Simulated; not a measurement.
# O12Bi4Ag4, PBE: a self-consistent calculation at fixed positions

Program: an electronic-structure code (development build), plane waves with its own PAW datasets. The cell is a slab in vacuum. It was generated, and needn't be a real material.

## Input

Lengths are in Å, energies in eV and positions fractional. Keys for the starting density, mixing and convergence are left out.

```yaml
crystal:
  lattice:
    - [5.527228, 0.0, 0.0]
    - [-2.824393, -4.78306, 0.0]
    - [0.0, 0.0, 27.0593656]
  atoms:
    - { symbol: O, position: [0.75701, 0.413773, 0.36064586] }
    - { symbol: O, position: [0.138203, 0.121263, 0.5621402] }
    - { symbol: O, position: [0.147703, 0.154346, 0.36985128] }
    - { symbol: O, position: [0.472698, 0.867785, 0.56343388] }
    - { symbol: O, position: [0.526856, 0.827493, 0.36284196] }
    - { symbol: O, position: [0.869137, 0.507893, 0.55949927] }
    - { symbol: O, position: [0.496392, 0.230429, 0.43842286] }
    - { symbol: O, position: [0.892974, 0.94394, 0.63861332] }
    - { symbol: O, position: [0.12031, 0.43689, 0.44685598] }
    - { symbol: O, position: [0.424239, 0.083692, 0.63541954] }
    - { symbol: O, position: [0.814286, 0.812577, 0.44610666] }
    - { symbol: O, position: [0.052544, 0.501583, 0.64861825] }
    - { symbol: Bi, position: [0.812387, 0.175935, 0.40773103] }
    - { symbol: Bi, position: [0.084371, 0.802369, 0.60655468] }
    - { symbol: Bi, position: [0.487324, 0.515197, 0.39394799] }
    - { symbol: Bi, position: [0.812896, 0.136222, 0.592394] }
    - { symbol: Ag, position: [0.118577, 0.816163, 0.47612825] }
    - { symbol: Ag, position: [0.503313, 0.539853, 0.67997775] }
    - { symbol: Ag, position: [0.18529, 0.823114, 0.32002225] }
    - { symbol: Ag, position: [0.512004, 0.480306, 0.52982725] }
kpoints:
  mp_grid: { grid: [4, 4, 1], shift: [0.5, 0.0, 0.0] }
magnetization:
  spin_polarized: false
scf:
  occupations: { method: fermi_dirac }
hamiltonian:
  pseudopotentials: { kind: paw }
  xc: pbe
basis:
  ecutwfc: 420
```

## Result

- Free energy: -86728.8018 eV per cell, -4336.4401 eV per atom (its zero depends on the PAW datasets)
- Energy extrapolated to zero smearing: -86728.7604 eV per cell
- Valence electrons: 208
- k-points at the start of the run: 8
- Spin: not polarised

Electrons near each atom are the smooth valence density's integral over a sphere (radii in Å: O 0.95, Bi 1.40, Ag 1.40). The spheres may overlap, only waves up to 11 Å⁻¹ are summed, and the values aren't ionic charges.

| Atom | Electrons |
|---|---|
| O 1 | 5.75 |
| O 2 | 5.76 |
| O 3 | 5.66 |
| O 4 | 5.73 |
| O 5 | 5.81 |
| O 6 | 5.78 |
| O 7 | 5.71 |
| O 8 | 5.99 |
| O 9 | 5.71 |
| O 10 | 5.71 |
| O 11 | 5.68 |
| O 12 | 5.64 |
| Bi 13 | 13.43 |
| Bi 14 | 14.13 |
| Bi 15 | 13.57 |
| Bi 16 | 13.69 |
| Ag 17 | 18.20 |
| Ag 18 | 17.73 |
| Ag 19 | 17.84 |
| Ag 20 | 18.02 |

Long-wave Fourier components of the smooth valence density, as its integral over the cell times exp(-iG·r), in electrons:

| h k l | d, Å | Re | Im |
|---|---|---|---|
| 0 0 1 | 27.059 | -158 | 1.73 |
| 0 0 2 | 13.530 | 49.9 | -2.05 |
| 0 0 3 | 9.020 | 34.1 | 0.97 |
| 0 0 4 | 6.765 | -48.8 | 0.08 |
| 0 0 5 | 5.412 | 18.2 | 0.19 |
| 1 -1 0 | 4.812 | 10.2 | -19.6 |
| 0 1 0 | 4.783 | -7.64 | 18.6 |
| 1 0 0 | 4.759 | -1.63 | -8.83 |
| 1 -1 1 | 4.738 | -15.9 | 30.8 |
| 1 -1 -1 | 4.738 | -0.95 | -0.18 |
| 0 1 1 | 4.710 | 7.29 | -19.6 |
| 0 1 -1 | 4.710 | 1.89 | 0.01 |
| 1 0 1 | 4.687 | -10.7 | -3.22 |
| 1 0 -1 | 4.687 | 7.37 | 9.23 |

This state isn't known to be the ground state.
